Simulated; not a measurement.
# IrC6Ba2Sr, a composed functional: a self-consistent calculation at fixed positions

Program: an electronic-structure code (development build), plane waves with its own PAW datasets. The cell is a known structure type with other elements put in, at an estimated volume. It was generated, and needn't be a real material.

## Input

Lengths are in Å, energies in eV and positions fractional. Keys for the starting density, mixing and convergence are left out.

```yaml
crystal:
  lattice:
    - [5.925865, 0.0, 0.0]
    - [2.919833, 5.156594, 0.0]
    - [2.919833, 1.702115, 4.867569]
  atoms:
    - { symbol: Ir, position: [0.5, 0.5, 0.5] }
    - { symbol: C, position: [0.7222, 0.7222, 0.2747] }
    - { symbol: C, position: [0.2747, 0.7222, 0.7222] }
    - { symbol: C, position: [0.7222, 0.2747, 0.7222] }
    - { symbol: C, position: [0.2778, 0.2778, 0.7253] }
    - { symbol: C, position: [0.2778, 0.7253, 0.2778] }
    - { symbol: C, position: [0.7253, 0.2778, 0.2778] }
    - { symbol: Ba, position: [0.2505, 0.2505, 0.2505] }
    - { symbol: Ba, position: [0.7495, 0.7495, 0.7495] }
    - { symbol: Sr, position: [0.0, 0.0, 0.0] }
kpoints:
  mp_grid: { grid: [4, 4, 4], shift: [0.5, 0.5, 0.5] }
magnetization:
  spin_polarized: false
scf:
  occupations: { method: gaussian, width: 0.0941 }
  lower_state_search: "off"
hamiltonian:
  pseudopotentials: { kind: paw }
  xc: { exchange: { rpbe: 0.4, b88: 0.6 }, correlation: pbesol }
basis:
  ecutwfc: 420
```

## Result

- Free energy: -28994.9029 eV per cell, -2899.4903 eV per atom (its zero depends on the PAW datasets)
- Energy extrapolated to zero smearing: -28994.8833 eV per cell
- Valence electrons: 71
- k-points at the start of the run: 10
- Spin: not polarised

Electrons near each atom are the smooth valence density's integral over a sphere (radii in Å: Ir 1.40, C 1.06, Ba 1.40, Sr 1.40). The spheres may overlap, only waves up to 11 Å⁻¹ are summed, and the values aren't ionic charges.

| Atom | Electrons |
|---|---|
| Ir 1 | 17.81 |
| C 2 | 3.72 |
| C 3 | 3.72 |
| C 4 | 3.72 |
| C 5 | 3.72 |
| C 6 | 3.72 |
| C 7 | 3.72 |
| Ba 8 | 7.47 |
| Ba 9 | 7.47 |
| Sr 10 | 8.70 |

Long-wave Fourier components of the smooth valence density, as its integral over the cell times exp(-iG·r), in electrons:

| h k l | d, Å | Re | Im |
|---|---|---|---|
| 1 0 0 | 4.868 | -9.46 | 0.00 |
| 0 1 0 | 4.868 | -9.46 | 0.00 |
| 0 0 1 | 4.868 | -9.46 | 0.00 |
| 1 1 1 | 4.821 | -9.79 | 0.00 |
| 0 1 1 | 4.205 | 14.5 | 0.00 |
| 1 1 0 | 4.205 | 14.5 | 0.00 |
| 1 0 1 | 4.205 | 14.5 | 0.00 |
| 0 1 -1 | 2.984 | 17.0 | 0.00 |
| 1 0 -1 | 2.984 | 17.0 | 0.00 |
| 1 -1 0 | 2.984 | 17.0 | 0.00 |
| 2 1 1 | 2.963 | 16.9 | 0.00 |
| 1 1 2 | 2.963 | 16.9 | 0.00 |
| 1 2 1 | 2.963 | 16.9 | 0.00 |
| 1 -1 1 | 2.544 | -3.80 | 0.00 |

This state isn't known to be the ground state.
